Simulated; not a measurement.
# Sb2Cu2, r2SCAN: a self-consistent calculation at fixed positions

Program: an electronic-structure code (development build), plane waves with its own PAW datasets. The cell is a known structure type with other elements put in, then strained and with its atoms displaced. It was generated, and needn't be a real material.

## Input

Lengths are in Å, energies in eV and positions fractional. Keys for the starting density, mixing and convergence are left out.

```yaml
crystal:
  lattice:
    - [4.709265, -0.06026, -0.018648]
    - [-0.06026, 4.555833, 0.035752]
    - [-0.017883, 0.034284, 4.459928]
  atoms:
    - { symbol: Sb, position: [0.96968, 0.532949, 0.538384] }
    - { symbol: Sb, position: [0.449078, 0.025483, 0.417455] }
    - { symbol: Cu, position: [0.966118, 0.953072, 0.011902] }
    - { symbol: Cu, position: [0.493066, 0.512797, 0.029987] }
kpoints:
  mp_grid: { grid: [4, 4, 4], shift: [0.0, 0.0, 0.0] }
magnetization:
  spin_polarized: false
scf:
  occupations: { method: tetrahedron }
  lower_state_search: "off"
hamiltonian:
  pseudopotentials: { kind: paw }
  xc: r2scan
basis:
  ecutwfc: 500
```

## Result

- Free energy: -26258.4909 eV per cell, -6564.6227 eV per atom (its zero depends on the PAW datasets)
- Valence electrons: 68
- k-points at the start of the run: 36
- Spin: not polarised

Electrons near each atom are the smooth valence density's integral over a sphere (radii in Å: Sb 1.40, Cu 1.40). The spheres may overlap, only waves up to 11 Å⁻¹ are summed, and the values aren't ionic charges.

| Atom | Electrons |
|---|---|
| Sb 1 | 12.91 |
| Sb 2 | 12.93 |
| Cu 3 | 18.09 |
| Cu 4 | 18.08 |

Long-wave Fourier components of the smooth valence density, as its integral over the cell times exp(-iG·r), in electrons:

| h k l | d, Å | Re | Im |
|---|---|---|---|
| 1 0 0 | 4.708 | 0.00 | 1.35 |
| 0 1 0 | 4.554 | -0.55 | 6.76 |
| 0 0 1 | 4.459 | 12.0 | -7.32 |
| 1 -1 0 | 3.317 | 12.9 | -7.56 |
| 1 0 -1 | 3.250 | 0.47 | -4.96 |
| 1 1 0 | 3.232 | 9.45 | 5.44 |
| 1 0 1 | 3.225 | -3.08 | 11.7 |
| 0 1 1 | 3.211 | -0.18 | 0.03 |
| 0 1 -1 | 3.162 | 1.12 | 9.85 |
| 1 -1 -1 | 2.683 | 41.3 | 8.58 |
| 1 -1 1 | 2.640 | 39.2 | 4.71 |
| 1 1 1 | 2.624 | 39.3 | 5.56 |
| 1 1 -1 | 2.610 | 39.6 | 8.61 |
| 2 0 0 | 2.354 | 36.6 | 13.2 |

This state isn't known to be the ground state.
